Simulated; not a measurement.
# Cl8Ir2, a composed functional: a self-consistent calculation at fixed positions

Program: an electronic-structure code (development build), plane waves with its own PAW datasets. The cell is a known structure type with other elements put in, at an estimated volume. It was generated, and needn't be a real material.

## Input

Lengths are in Å, energies in eV and positions fractional. Keys for the starting density, mixing and convergence are left out.

```yaml
crystal:
  lattice:
    - [-4.08813, 4.08813, 3.650865]
    - [4.08813, -4.08813, 3.650865]
    - [4.08813, 4.08813, -3.650865]
  atoms:
    - { symbol: Cl, position: [0.352, 0.795, 0.557] }
    - { symbol: Cl, position: [0.795, 0.738, 0.443] }
    - { symbol: Cl, position: [0.738, 0.795, 0.943] }
    - { symbol: Cl, position: [0.795, 0.352, 0.057] }
    - { symbol: Cl, position: [0.648, 0.205, 0.443] }
    - { symbol: Cl, position: [0.205, 0.648, 0.943] }
    - { symbol: Cl, position: [0.262, 0.205, 0.057] }
    - { symbol: Cl, position: [0.205, 0.262, 0.557] }
    - { symbol: Ir, position: [0.125, 0.875, 0.25] }
    - { symbol: Ir, position: [0.875, 0.125, 0.75] }
kpoints:
  mp_grid: { grid: [2, 2, 2], shift: [0, 0, 0] }
magnetization:
  spin_polarized: false
scf:
  occupations: { method: fermi_dirac }
hamiltonian:
  pseudopotentials: { kind: paw }
  xc:
    exchange: hjs_pbesol
    correlation: pbesol
    exx: { coeff: 0.152, omega: 0.191 }
basis:
  ecutwfc: 420
```

## Result

The hybrid ran on the mesh above. Its free energy and density were then corrected to a 4×4×3 mesh, by adding the change that a PBEsol run showed between the two meshes.

- Free energy: -32155.5833 eV per cell, -3215.5583 eV per atom (its zero depends on the PAW datasets)
- Valence electrons: 90
- k-points at the start of the run: 4
- Spin: not polarised

Electrons near each atom are the smooth valence density's integral over a sphere (radii in Å: Cl 1.28, Ir 1.40). The spheres may overlap, only waves up to 11 Å⁻¹ are summed, and the values aren't ionic charges.

| Atom | Electrons |
|---|---|
| Cl 1 | 6.02 |
| Cl 2 | 6.02 |
| Cl 3 | 6.02 |
| Cl 4 | 6.02 |
| Cl 5 | 6.02 |
| Cl 6 | 6.02 |
| Cl 7 | 6.02 |
| Cl 8 | 6.02 |
| Ir 9 | 15.28 |
| Ir 10 | 15.28 |

Long-wave Fourier components of the smooth valence density, as its integral over the cell times exp(-iG·r), in electrons:

| h k l | d, Å | Re | Im |
|---|---|---|---|
| 0 1 0 | 5.446 | 18.5 | 0.00 |
| 0 1 -1 | 5.446 | -18.5 | 0.00 |
| 1 0 0 | 5.446 | 18.5 | 0.00 |
| 1 0 -1 | 5.446 | 18.5 | 0.00 |
| 1 -1 1 | 4.088 | -28.8 | 0.00 |
| 1 -1 -1 | 4.088 | 28.8 | 0.00 |
| 0 1 1 | 3.269 | 6.55 | 0.00 |
| 0 1 -2 | 3.269 | -6.55 | 0.00 |
| 1 0 1 | 3.269 | -6.55 | 0.00 |
| 1 0 -2 | 3.269 | -6.55 | 0.00 |
| 1 -2 0 | 3.269 | -6.55 | 0.00 |
| 1 -2 1 | 3.269 | -6.55 | 0.00 |
| 2 -1 0 | 3.269 | -6.55 | 0.00 |
| 2 -1 -1 | 3.269 | 6.55 | 0.00 |

This state isn't known to be the ground state.
